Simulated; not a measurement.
# HfSi2, LDA: a self-consistent calculation at fixed positions

Program: an electronic-structure code (development build), plane waves with its own PAW datasets. The cell is a known structure type with other elements put in, at an estimated volume. It was generated, and needn't be a real material.

## Input

Lengths are in Å, energies in eV and positions fractional. Keys for the starting density, mixing and convergence are left out.

```yaml
crystal:
  lattice:
    - [3.673922, 0.0, 0.0]
    - [-1.836961, 3.18171, 0.0]
    - [0.0, 0.0, 4.071736]
  atoms:
    - { symbol: Hf, position: [0.0, 0.0, 0.0] }
    - { symbol: Si, position: [0.3333, 0.6667, 0.5] }
    - { symbol: Si, position: [0.6666, 0.3333, 0.5] }
kpoints:
  mp_grid: { grid: [6, 6, 5], shift: [0.0, 0.0, 0.0] }
magnetization:
  spin_polarized: false
scf:
  occupations: { method: methfessel_paxton, width: 0.0212 }
  lower_state_search: "off"
hamiltonian:
  pseudopotentials: { kind: paw }
  xc: lda
basis:
  ecutwfc: 420
```

## Result

- Free energy: -16693.8040 eV per cell, -5564.6013 eV per atom (its zero depends on the PAW datasets)
- Energy extrapolated to zero smearing: -16693.8040 eV per cell
- Valence electrons: 34
- k-points at the start of the run: 39
- Spin: not polarised

Electrons near each atom are the smooth valence density's integral over a sphere (radii in Å: Hf 1.40, Si 1.40). The spheres may overlap, only waves up to 11 Å⁻¹ are summed, and the values aren't ionic charges.

| Atom | Electrons |
|---|---|
| Hf 1 | 24.00 |
| Si 2 | 4.25 |
| Si 3 | 4.25 |

Long-wave Fourier components of the smooth valence density, as its integral over the cell times exp(-iG·r), in electrons:

| h k l | d, Å | Re | Im |
|---|---|---|---|
| 0 0 1 | 4.072 | 16.3 | 0.00 |
| 0 1 0 | 3.182 | 16.7 | 0.00 |
| 1 0 0 | 3.182 | 16.7 | 0.00 |
| 1 -1 0 | 3.182 | 16.7 | 0.00 |
| 0 1 1 | 2.507 | 15.8 | 0.00 |
| 0 1 -1 | 2.507 | 15.8 | 0.00 |
| 1 0 1 | 2.507 | 15.8 | 0.00 |
| 1 0 -1 | 2.507 | 15.8 | 0.00 |
| 1 -1 1 | 2.507 | 15.8 | 0.00 |
| 1 -1 -1 | 2.507 | 15.8 | 0.00 |
| 0 0 2 | 2.036 | 12.6 | 0.00 |
| 1 1 0 | 1.837 | 10.7 | 0.00 |
| 1 -2 0 | 1.837 | 10.7 | 0.00 |
| 2 -1 0 | 1.837 | 10.7 | 0.00 |

This state isn't known to be the ground state.
